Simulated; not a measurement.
# BiOGd, a composed functional: a self-consistent calculation at fixed positions

Program: an electronic-structure code (development build), plane waves with its own PAW datasets. The system is an isolated atom, molecule or cluster in a periodic box.

## Input

Lengths are in Å, energies in eV and positions fractional. Keys for the starting density, mixing and convergence are left out.

```yaml
crystal:
  lattice:
    - [13.083352, 0.0, 0.0]
    - [0.0, 13.083352, 0.0]
    - [0.0, 0.0, 13.083352]
  atoms:
    - { symbol: Bi, position: [0.5, 0.5, 0.5] }
    - { symbol: O, position: [0.643342892, 0.5, 0.58133184] }
    - { symbol: Gd, position: [0.643342892, 0.356657108, 0.684599654] }
kpoints:
  mp_grid: { grid: [1, 1, 1], shift: [0.0, 0.0, 0.0] }
magnetization:
  spin_polarized: false
scf:
  occupations: { method: fermi_dirac }
  lower_state_search: "off"
hamiltonian:
  pseudopotentials: { kind: paw }
  xc: { exchange: { b88: 0.22, rpw86: 0.78 }, correlation: lda }
basis:
  ecutwfc: 420
```

## Result

- Free energy: -22605.8259 eV per cell, -7535.2753 eV per atom (its zero depends on the PAW datasets)
- Energy extrapolated to zero smearing: -22605.6492 eV per cell
- Valence electrons: 39
- k-points at the start of the run: 1
- Spin: not polarised

Electrons near each atom are the smooth valence density's integral over a sphere (radii in Å: Bi 1.40, O 0.95, Gd 1.40). The spheres may overlap, only waves up to 11 Å⁻¹ are summed, and the values aren't ionic charges.

| Atom | Electrons |
|---|---|
| Bi 1 | 12.72 |
| O 2 | 5.54 |
| Gd 3 | 15.79 |

Long-wave Fourier components of the smooth valence density, as its integral over the cell times exp(-iG·r), in electrons:

| h k l | d, Å | Re | Im |
|---|---|---|---|
| 0 0 1 | 13.083 | -26.7 | 18.6 |
| 0 1 0 | 13.083 | -31.2 | -13.3 |
| 1 0 0 | 13.083 | -28.8 | 18.2 |
| 0 1 1 | 9.251 | 35.0 | -7.20 |
| 0 1 -1 | 9.251 | 11.5 | 17.5 |
| 1 0 1 | 9.251 | 7.20 | -20.5 |
| 1 0 -1 | 9.251 | 35.3 | 1.87 |
| 1 1 0 | 9.251 | 33.9 | -4.77 |
| 1 -1 0 | 9.251 | 14.0 | -20.8 |
| 1 1 1 | 7.554 | -20.6 | 20.4 |
| 1 1 -1 | 7.554 | -25.1 | -12.3 |
| 1 -1 1 | 7.554 | 1.31 | 9.00 |
| 1 -1 -1 | 7.554 | -31.6 | 11.8 |
| 0 0 2 | 6.542 | 5.40 | -16.4 |

This state isn't known to be the ground state.
